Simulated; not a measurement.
# Li4Cl4, r2SCAN: a self-consistent calculation at fixed positions

Program: an electronic-structure code (development build), plane waves with its own PAW datasets. The cell is a known structure type with other elements put in, at an estimated volume, with no exact symmetry. It was generated, and needn't be a real material.

## Input

Lengths are in Å, energies in eV and positions fractional. Keys for the starting density, mixing and convergence are left out.

```yaml
crystal:
  lattice:
    - [-2.54216462, 5.04995545, 2.58258547]
    - [2.55290618, -2.50735262, 5.1406623]
    - [2.57553423, 2.53932576, 0.00467254]
  atoms:
    - { symbol: Li, position: [0.941876, 0.984593, 0.018833] }
    - { symbol: Li, position: [0.018733, 0.528556, 0.447499] }
    - { symbol: Li, position: [0.525901, 0.750573, 0.683177] }
    - { symbol: Li, position: [0.515242, 0.231853, 0.240534] }
    - { symbol: Cl, position: [0.177174, 0.369579, 0.910902] }
    - { symbol: Cl, position: [0.243038, 0.845053, 0.427133] }
    - { symbol: Cl, position: [0.770152, 0.138176, 0.611191] }
    - { symbol: Cl, position: [0.764051, 0.6233, 0.119195] }
kpoints:
  mp_grid: { grid: [3, 3, 5], shift: [0.0, 0.0, 0.0] }
magnetization:
  spin_polarized: false
scf:
  occupations: { method: fermi_dirac, width: 0.1075 }
  lower_state_search: "off"
hamiltonian:
  pseudopotentials: { kind: paw }
  xc: r2scan
basis:
  ecutwfc: 500
```

## Result

- Free energy: -5170.3317 eV per cell, -646.2915 eV per atom (its zero depends on the PAW datasets)
- Energy extrapolated to zero smearing: -5170.3317 eV per cell
- Valence electrons: 40
- k-points at the start of the run: 23
- Spin: not polarised

Electrons near each atom are the smooth valence density's integral over a sphere (radii in Å: Li 1.40, Cl 1.28). The spheres may overlap, only waves up to 11 Å⁻¹ are summed, and the values aren't ionic charges.

| Atom | Electrons |
|---|---|
| Li 1 | 2.86 |
| Li 2 | 3.15 |
| Li 3 | 2.69 |
| Li 4 | 2.50 |
| Cl 5 | 6.30 |
| Cl 6 | 6.30 |
| Cl 7 | 6.32 |
| Cl 8 | 6.32 |

Long-wave Fourier components of the smooth valence density, as its integral over the cell times exp(-iG·r), in electrons:

| h k l | d, Å | Re | Im |
|---|---|---|---|
| 0 1 0 | 6.182 | -0.85 | 0.92 |
| 1 0 0 | 5.891 | 4.10 | 1.65 |
| 1 -1 0 | 4.653 | -2.84 | 2.17 |
| 1 1 0 | 3.960 | -0.70 | -0.06 |
| 0 0 1 | 3.467 | -0.96 | -0.82 |
| 1 0 1 | 3.447 | 2.18 | 1.55 |
| 0 1 1 | 3.098 | -1.17 | -0.74 |
| 0 2 0 | 3.091 | -2.20 | -0.93 |
| 1 -1 1 | 3.062 | 0.88 | 0.33 |
| 1 1 1 | 2.962 | -6.76 | 1.29 |
| 0 1 -1 | 2.955 | -6.52 | -3.17 |
| 2 0 0 | 2.945 | -5.79 | -1.77 |
| 1 -2 0 | 2.938 | -6.31 | -0.06 |
| 2 -1 0 | 2.841 | 0.87 | 4.01 |

This state isn't known to be the ground state.
